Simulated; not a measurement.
# La2PdO4, PBE: a self-consistent calculation at fixed positions

Program: an electronic-structure code (development build), plane waves with its own PAW datasets. The cell is strained, with displaced atoms. It was generated, and needn't be a real material.

## Input

Lengths are in Å, energies in eV and positions fractional. Keys for the starting density, mixing and convergence are left out.

```yaml
crystal:
  lattice:
    - [0.114675, 3.984259, 0.000101]
    - [4.1682, 0.114675, -0.11804]
    - [2.325119, 2.04931, -6.395522]
  atoms:
    - { symbol: La, position: [0.347363, 0.374956, 0.296895] }
    - { symbol: La, position: [0.672597, 0.648057, 0.698221] }
    - { symbol: Pd, position: [0.026335, 0.016224, 0.991662] }
    - { symbol: O, position: [0.474035, 0.98582, 0.003213] }
    - { symbol: O, position: [0.992509, 0.512595, 0.006707] }
    - { symbol: O, position: [0.758565, 0.232044, 0.504171] }
    - { symbol: O, position: [0.257179, 0.748392, 0.497801] }
kpoints:
  mp_grid: { grid: [5, 5, 3], shift: [0.5, 0.0, 0.5] }
magnetization:
  spin_polarized: false
scf:
  occupations: { method: gaussian, width: 0.0384 }
  lower_state_search: "off"
hamiltonian:
  pseudopotentials: { kind: paw }
  xc: pbe
basis:
  ecutwfc: 420
```

## Result

- Free energy: -21750.2407 eV per cell, -3107.1772 eV per atom (its zero depends on the PAW datasets)
- Energy extrapolated to zero smearing: -21750.2388 eV per cell
- Valence electrons: 64
- k-points at the start of the run: 38
- Spin: not polarised

Electrons near each atom are the smooth valence density's integral over a sphere (radii in Å: La 1.40, Pd 1.40, O 0.95). The spheres may overlap, only waves up to 11 Å⁻¹ are summed, and the values aren't ionic charges.

| Atom | Electrons |
|---|---|
| La 1 | 8.26 |
| La 2 | 8.29 |
| Pd 3 | 17.70 |
| O 4 | 5.73 |
| O 5 | 5.62 |
| O 6 | 5.70 |
| O 7 | 5.69 |

Long-wave Fourier components of the smooth valence density, as its integral over the cell times exp(-iG·r), in electrons:

| h k l | d, Å | Re | Im |
|---|---|---|---|
| 0 0 1 | 6.329 | 10.7 | 0.49 |
| 0 1 1 | 4.019 | 7.23 | 0.64 |
| 0 1 0 | 3.885 | 6.45 | 0.04 |
| 1 0 0 | 3.799 | 7.49 | -2.43 |
| 1 0 1 | 3.794 | 5.79 | -1.83 |
| 0 0 2 | 3.164 | 23.3 | 0.33 |
| 0 1 2 | 3.050 | 20.0 | 0.68 |
| 1 1 1 | 2.959 | 1.23 | -4.18 |
| 1 0 -1 | 2.898 | 18.6 | -3.41 |
| 1 0 2 | 2.892 | 18.6 | -1.61 |
| 0 1 -1 | 2.880 | 17.3 | -1.72 |
| 1 -1 0 | 2.797 | 0.86 | -0.51 |
| 1 1 2 | 2.722 | 8.78 | -1.92 |
| 1 1 0 | 2.642 | 8.40 | -3.31 |

This state isn't known to be the ground state.
